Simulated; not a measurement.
# Co2Se4, PBE: a self-consistent calculation at fixed positions

Program: an electronic-structure code (development build), plane waves with its own PAW datasets. The system is an isolated atom, molecule or cluster in a periodic box.

## Input

Lengths are in Å, energies in eV and positions fractional. Keys for the starting density, mixing and convergence are left out.

```yaml
crystal:
  lattice:
    - [14.317421, 0.0, 0.0]
    - [0.0, 14.317421, 0.0]
    - [0.0, 0.0, 14.317421]
  atoms:
    - { symbol: Co, position: [0.5, 0.5, 0.5], spin: 3 }
    - { symbol: Se, position: [0.631060936, 0.5, 0.404648611] }
    - { symbol: Se, position: [0.368939064, 0.5, 0.404648611] }
    - { symbol: Se, position: [0.5, 0.631060936, 0.595351389] }
    - { symbol: Co, position: [0.368939064, 0.631060936, 0.5], spin: 3 }
    - { symbol: Se, position: [0.5, 0.368939064, 0.595351389] }
kpoints:
  mp_grid: { grid: [1, 1, 1], shift: [0.0, 0.0, 0.0] }
magnetization:
  spin_polarized: true
scf:
  occupations: { method: fermi_dirac }
hamiltonian:
  pseudopotentials: { kind: paw }
  xc: pbe
basis:
  ecutwfc: 420
```

## Result

- Free energy: -32124.3385 eV per cell, -5354.0564 eV per atom (its zero depends on the PAW datasets)
- Energy extrapolated to zero smearing: -32124.1975 eV per cell
- Valence electrons: 98
- k-points at the start of the run: 1
- Spin: collinear
- Total spin moment of the cell: about 4.2 μB

Electrons near each atom are the smooth valence density's integral over a sphere (radii in Å: Co 1.39, Se 1.40). The spheres may overlap, only waves up to 11 Å⁻¹ are summed, and the values aren't ionic charges. The spin moments are the program's own, from other spheres that don't overlap.

| Atom | Electrons | Spin moment, μB |
|---|---|---|
| Co 1 | 16.73 | 0.37 |
| Se 2 | 14.70 | 0.24 |
| Se 3 | 14.90 | 0.14 |
| Se 4 | 14.90 | 0.14 |
| Co 5 | 16.21 | 2.02 |
| Se 6 | 14.70 | 0.24 |

Long-wave Fourier components of the smooth valence density, as its integral over the cell times exp(-iG·r), in electrons:

| h k l | d, Å | Re | Im |
|---|---|---|---|
| 0 0 1 | 14.317 | -85.2 | 0.00 |
| 0 1 0 | 14.317 | -80.8 | 12.1 |
| 1 0 0 | 14.317 | -80.8 | -12.1 |
| 0 1 1 | 10.124 | 70.3 | -6.36 |
| 0 1 -1 | 10.124 | 70.2 | -17.4 |
| 1 0 1 | 10.124 | 70.3 | 6.36 |
| 1 0 -1 | 10.124 | 70.2 | 17.4 |
| 1 1 0 | 10.124 | 74.6 | 0.00 |
| 1 -1 0 | 10.124 | 57.2 | 16.3 |
| 1 1 1 | 8.266 | -66.1 | 0.00 |
| 1 1 -1 | 8.266 | -66.1 | 0.00 |
| 1 -1 1 | 8.266 | -49.0 | -16.0 |
| 1 -1 -1 | 8.266 | -49.0 | -16.0 |
| 0 0 2 | 7.159 | 53.3 | 0.00 |

This state isn't known to be the ground state.
